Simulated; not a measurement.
# Al2Ba2F8, r2SCAN: a self-consistent calculation at fixed positions

Program: an electronic-structure code (development build), plane waves with its own PAW datasets. The cell is a known structure type with other elements put in, at an estimated volume. It was generated, and needn't be a real material.

## Input

Lengths are in Å, energies in eV and positions fractional. Keys for the starting density, mixing and convergence are left out.

```yaml
crystal:
  lattice:
    - [5.059305, 0.0, 0.0]
    - [0.0, 5.059305, 0.0]
    - [0.0, 0.0, 6.176787]
  atoms:
    - { symbol: Al, position: [0.0, 0.0, 0.0] }
    - { symbol: Al, position: [0.5, 0.5, 0.0] }
    - { symbol: Ba, position: [0.5, 0.0, 0.5] }
    - { symbol: Ba, position: [0.0, 0.5, 0.5] }
    - { symbol: F, position: [0.2826, 0.2174, 0.0] }
    - { symbol: F, position: [0.7826, 0.2826, 0.0] }
    - { symbol: F, position: [0.7174, 0.7826, 0.0] }
    - { symbol: F, position: [0.2174, 0.7174, 0.0] }
    - { symbol: F, position: [0.0, 0.0, 0.2828] }
    - { symbol: F, position: [0.5, 0.5, 0.7172] }
    - { symbol: F, position: [0.0, 0.0, 0.7172] }
    - { symbol: F, position: [0.5, 0.5, 0.2828] }
kpoints:
  mp_grid: { grid: [4, 4, 3], shift: [0.0, 0.0, 0.0] }
magnetization:
  spin_polarized: false
scf:
  occupations: { method: tetrahedron }
  lower_state_search: "off"
hamiltonian:
  pseudopotentials: { kind: paw }
  xc: r2scan
basis:
  ecutwfc: 500
```

## Result

- Free energy: -19505.7166 eV per cell, -1625.4764 eV per atom (its zero depends on the PAW datasets)
- Valence electrons: 82
- k-points at the start of the run: 12
- Spin: not polarised

Electrons near each atom are the smooth valence density's integral over a sphere (radii in Å: Al 1.40, Ba 1.40, F 0.96). The spheres may overlap, only waves up to 11 Å⁻¹ are summed, and the values aren't ionic charges.

| Atom | Electrons |
|---|---|
| Al 1 | 5.07 |
| Al 2 | 5.07 |
| Ba 3 | 7.52 |
| Ba 4 | 7.52 |
| F 5 | 6.86 |
| F 6 | 6.86 |
| F 7 | 6.86 |
| F 8 | 6.86 |
| F 9 | 6.82 |
| F 10 | 6.82 |
| F 11 | 6.82 |
| F 12 | 6.82 |

Long-wave Fourier components of the smooth valence density, as its integral over the cell times exp(-iG·r), in electrons:

| h k l | d, Å | Re | Im |
|---|---|---|---|
| 0 0 1 | 6.177 | 9.65 | 0.00 |
| 1 1 0 | 3.578 | 15.2 | 0.00 |
| 1 -1 0 | 3.578 | 15.2 | 0.00 |
| 1 1 1 | 3.096 | 2.70 | 0.00 |
| 1 1 -1 | 3.096 | 2.70 | 0.00 |
| 1 -1 1 | 3.096 | 2.70 | 0.00 |
| 1 -1 -1 | 3.096 | 2.70 | 0.00 |
| 0 0 2 | 3.088 | 10.3 | 0.00 |
| 0 2 0 | 2.530 | 6.27 | 0.00 |
| 2 0 0 | 2.530 | 6.27 | 0.00 |
| 0 2 1 | 2.341 | -24.2 | 0.00 |
| 0 2 -1 | 2.341 | -24.2 | 0.00 |
| 2 0 1 | 2.341 | -24.2 | 0.00 |
| 2 0 -1 | 2.341 | -24.2 | 0.00 |

This state isn't known to be the ground state.
